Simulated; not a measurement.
# Ba2Te2, PBE: a self-consistent calculation at fixed positions

Program: an electronic-structure code (development build), plane waves with its own PAW datasets. The cell is strained, with displaced atoms. It was generated, and needn't be a real material.

## Input

Lengths are in Å, energies in eV and positions fractional. Keys for the starting density, mixing and convergence are left out.

```yaml
crystal:
  lattice:
    - [-3.470682, 0.024245, 3.438961]
    - [3.506298, -0.039564, 3.474577]
    - [-0.063808, 6.936785, -0.015319]
  atoms:
    - { symbol: Ba, position: [0.998227, 0.005082, 0.984241] }
    - { symbol: Ba, position: [0.446718, 0.512957, 0.488864] }
    - { symbol: Te, position: [0.032576, 0.064591, 0.507275] }
    - { symbol: Te, position: [0.417342, 0.57505, 0.009887] }
kpoints:
  mp_grid: { grid: [4, 4, 3], shift: [0.5, 0.0, 0.5] }
magnetization:
  spin_polarized: false
scf:
  occupations: { method: fermi_dirac }
  lower_state_search: "off"
hamiltonian:
  pseudopotentials: { kind: paw }
  xc: pbe
basis:
  ecutwfc: 420
```

## Result

- Free energy: -25865.3648 eV per cell, -6466.3412 eV per atom (its zero depends on the PAW datasets)
- Energy extrapolated to zero smearing: -25865.3648 eV per cell
- Valence electrons: 52
- k-points at the start of the run: 24
- Spin: not polarised

Electrons near each atom are the smooth valence density's integral over a sphere (radii in Å: Ba 1.40, Te 1.40). The spheres may overlap, only waves up to 11 Å⁻¹ are summed, and the values aren't ionic charges.

| Atom | Electrons |
|---|---|
| Ba 1 | 7.40 |
| Ba 2 | 7.40 |
| Te 3 | 14.26 |
| Te 4 | 14.26 |

Long-wave Fourier components of the smooth valence density, as its integral over the cell times exp(-iG·r), in electrons:

| h k l | d, Å | Re | Im |
|---|---|---|---|
| 0 0 1 | 6.936 | -0.03 | -0.01 |
| 0 1 0 | 4.936 | 0.39 | 1.09 |
| 1 0 0 | 4.886 | 1.80 | -11.1 |
| 0 1 -1 | 4.052 | -11.5 | 7.38 |
| 1 0 1 | 4.013 | -11.9 | 0.36 |
| 0 1 1 | 3.991 | -10.2 | 11.4 |
| 1 0 -1 | 3.976 | -11.1 | -3.67 |
| 1 -1 0 | 3.488 | 24.7 | 13.1 |
| 0 0 2 | 3.468 | 29.7 | -0.86 |
| 1 1 0 | 3.457 | 27.8 | -4.63 |
| 1 -1 1 | 3.139 | -3.50 | 5.14 |
| 1 1 -1 | 3.099 | 1.54 | 5.18 |
| 1 -1 -1 | 3.093 | -4.44 | 4.63 |
| 1 1 1 | 3.088 | 2.23 | 4.93 |

This state isn't known to be the ground state.
